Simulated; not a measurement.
# Nd2Si2O8, r2SCAN: a self-consistent calculation at fixed positions

Program: an electronic-structure code (development build), plane waves with its own PAW datasets. The cell is a known structure type with other elements put in, at an estimated volume. It was generated, and needn't be a real material.

## Input

Lengths are in Å, energies in eV and positions fractional. Keys for the starting density, mixing and convergence are left out.

```yaml
crystal:
  lattice:
    - [-3.547551, 3.547551, 3.176313]
    - [3.547551, -3.547551, 3.176313]
    - [3.547551, 3.547551, -3.176313]
  atoms:
    - { symbol: Nd, position: [0.0, 0.0, 0.0] }
    - { symbol: Nd, position: [0.75, 0.25, 0.5] }
    - { symbol: Si, position: [0.5, 0.5, 0.0] }
    - { symbol: Si, position: [0.25, 0.75, 0.5] }
    - { symbol: O, position: [0.527, 0.347, 0.18] }
    - { symbol: O, position: [0.097, 0.417, 0.32] }
    - { symbol: O, position: [0.167, 0.347, 0.82] }
    - { symbol: O, position: [0.097, 0.777, 0.68] }
    - { symbol: O, position: [0.223, 0.903, 0.32] }
    - { symbol: O, position: [0.653, 0.473, 0.82] }
    - { symbol: O, position: [0.583, 0.903, 0.68] }
    - { symbol: O, position: [0.653, 0.833, 0.18] }
kpoints:
  mp_grid: { grid: [4, 4, 4], shift: [0.0, 0.0, 0.0] }
magnetization:
  spin_polarized: false
scf:
  occupations: { method: fermi_dirac }
  lower_state_search: standard
hamiltonian:
  pseudopotentials: { kind: paw }
  xc: r2scan
basis:
  ecutwfc: 500
```

## Result

- Free energy: -20528.2221 eV per cell, -1710.6852 eV per atom (its zero depends on the PAW datasets)
- Energy extrapolated to zero smearing: -20527.9025 eV per cell
- Valence electrons: 84
- k-points at the start of the run: 13
- Spin: not polarised

Electrons near each atom are the smooth valence density's integral over a sphere (radii in Å: Nd 1.40, Si 1.40, O 0.95). The spheres may overlap, only waves up to 11 Å⁻¹ are summed, and the values aren't ionic charges.

| Atom | Electrons |
|---|---|
| Nd 1 | 11.32 |
| Nd 2 | 11.32 |
| Si 3 | 7.67 |
| Si 4 | 7.67 |
| O 5 | 5.83 |
| O 6 | 5.83 |
| O 7 | 5.83 |
| O 8 | 5.83 |
| O 9 | 5.83 |
| O 10 | 5.83 |
| O 11 | 5.83 |
| O 12 | 5.83 |

Long-wave Fourier components of the smooth valence density, as its integral over the cell times exp(-iG·r), in electrons:

| h k l | d, Å | Re | Im |
|---|---|---|---|
| 0 1 0 | 4.733 | 3.76 | -3.76 |
| 0 1 -1 | 4.733 | 3.76 | 3.76 |
| 1 0 0 | 4.733 | 3.76 | 3.76 |
| 1 0 -1 | 4.733 | 3.76 | -3.76 |
| 1 -1 1 | 3.548 | 25.2 | 0.00 |
| 1 -1 -1 | 3.548 | 25.2 | 0.00 |
| 0 1 1 | 2.839 | -1.36 | -1.36 |
| 0 1 -2 | 2.839 | -1.36 | 1.36 |
| 1 0 1 | 2.839 | -1.36 | 1.36 |
| 1 0 -2 | 2.839 | -1.36 | -1.36 |
| 1 -2 0 | 2.839 | -1.36 | 1.36 |
| 1 -2 1 | 2.839 | -1.36 | -1.36 |
| 2 -1 0 | 2.839 | -1.36 | 1.36 |
| 2 -1 -1 | 2.839 | -1.36 | -1.36 |

This state isn't known to be the ground state.
